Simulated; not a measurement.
# Si2Os2Dy, PBE: a self-consistent calculation at fixed positions

Program: an electronic-structure code (development build), plane waves with its own PAW datasets. The cell is a known structure type with other elements put in, at an estimated volume. It was generated, and needn't be a real material.

## Input

Lengths are in Å, energies in eV and positions fractional. Keys for the starting density, mixing and convergence are left out.

```yaml
crystal:
  lattice:
    - [0.0, 4.11184994, 0.0]
    - [4.11184994, 0.0, 0.0]
    - [2.05592547, 2.05592547, -4.83634789]
  symmetry: { detect: false, time_reversal: true }
  atoms:
    - { symbol: Si, position: [0.378, 0.378, 0.244] }
    - { symbol: Si, position: [0.622, 0.622, 0.756] }
    - { symbol: Os, position: [0.75, 0.25, 0.5], spin: 2.0 }
    - { symbol: Os, position: [0.25, 0.75, 0.5], spin: 2.0 }
    - { symbol: Dy, position: [0.0, 0.0, 0.0], spin: 5.0 }
kpoints:
  mp_grid: { grid: [5, 5, 4], shift: [0.5, 0.5, 0.0] }
magnetization:
  spin_polarized: true
scf:
  occupations: { method: gaussian, width: 0.0148 }
  lower_state_search: "off"
hamiltonian:
  pseudopotentials: { kind: paw }
  xc: pbe
basis:
  ecutwfc: 420
```

## Result

- Free energy: -34649.3876 eV per cell, -6929.8775 eV per atom (its zero depends on the PAW datasets)
- Energy extrapolated to zero smearing: -34649.3872 eV per cell
- Valence electrons: 60
- k-points at the start of the run: 51
- Spin: collinear
- Total spin moment of the cell: about 4.9 μB

Electrons near each atom are the smooth valence density's integral over a sphere (radii in Å: Si 1.40, Os 1.40, Dy 1.40). The spheres may overlap, only waves up to 11 Å⁻¹ are summed, and the values aren't ionic charges. The spin moments are the program's own, from other spheres that don't overlap.

| Atom | Electrons | Spin moment, μB |
|---|---|---|
| Si 1 | 4.19 | 0.00 |
| Si 2 | 4.19 | 0.00 |
| Os 3 | 15.15 | 0.04 |
| Os 4 | 15.15 | 0.04 |
| Dy 5 | 17.83 | 4.75 |

Long-wave Fourier components of the smooth valence density, as its integral over the cell times exp(-iG·r), in electrons:

| h k l | d, Å | Re | Im |
|---|---|---|---|
| 0 0 1 | 4.836 | -9.10 | 0.00 |
| 0 1 1 | 3.784 | 11.9 | 0.00 |
| 1 0 1 | 3.784 | 11.9 | 0.00 |
| 0 1 0 | 3.784 | 11.9 | 0.00 |
| 1 0 0 | 3.784 | 11.9 | 0.00 |
| 1 -1 0 | 2.908 | -3.35 | 0.00 |
| 1 1 1 | 2.908 | -3.36 | 0.00 |
| 0 1 2 | 2.537 | 11.8 | 0.00 |
| 1 0 2 | 2.537 | 11.8 | 0.00 |
| 0 1 -1 | 2.537 | 11.8 | 0.00 |
| 1 0 -1 | 2.537 | 11.8 | 0.00 |
| 1 1 2 | 2.492 | 25.3 | 0.00 |
| 1 -1 1 | 2.492 | 25.3 | 0.00 |
| 1 -1 -1 | 2.492 | 25.3 | 0.00 |

This state isn't known to be the ground state. An open f shell has many self-consistent states, and a run often ends in a higher one.
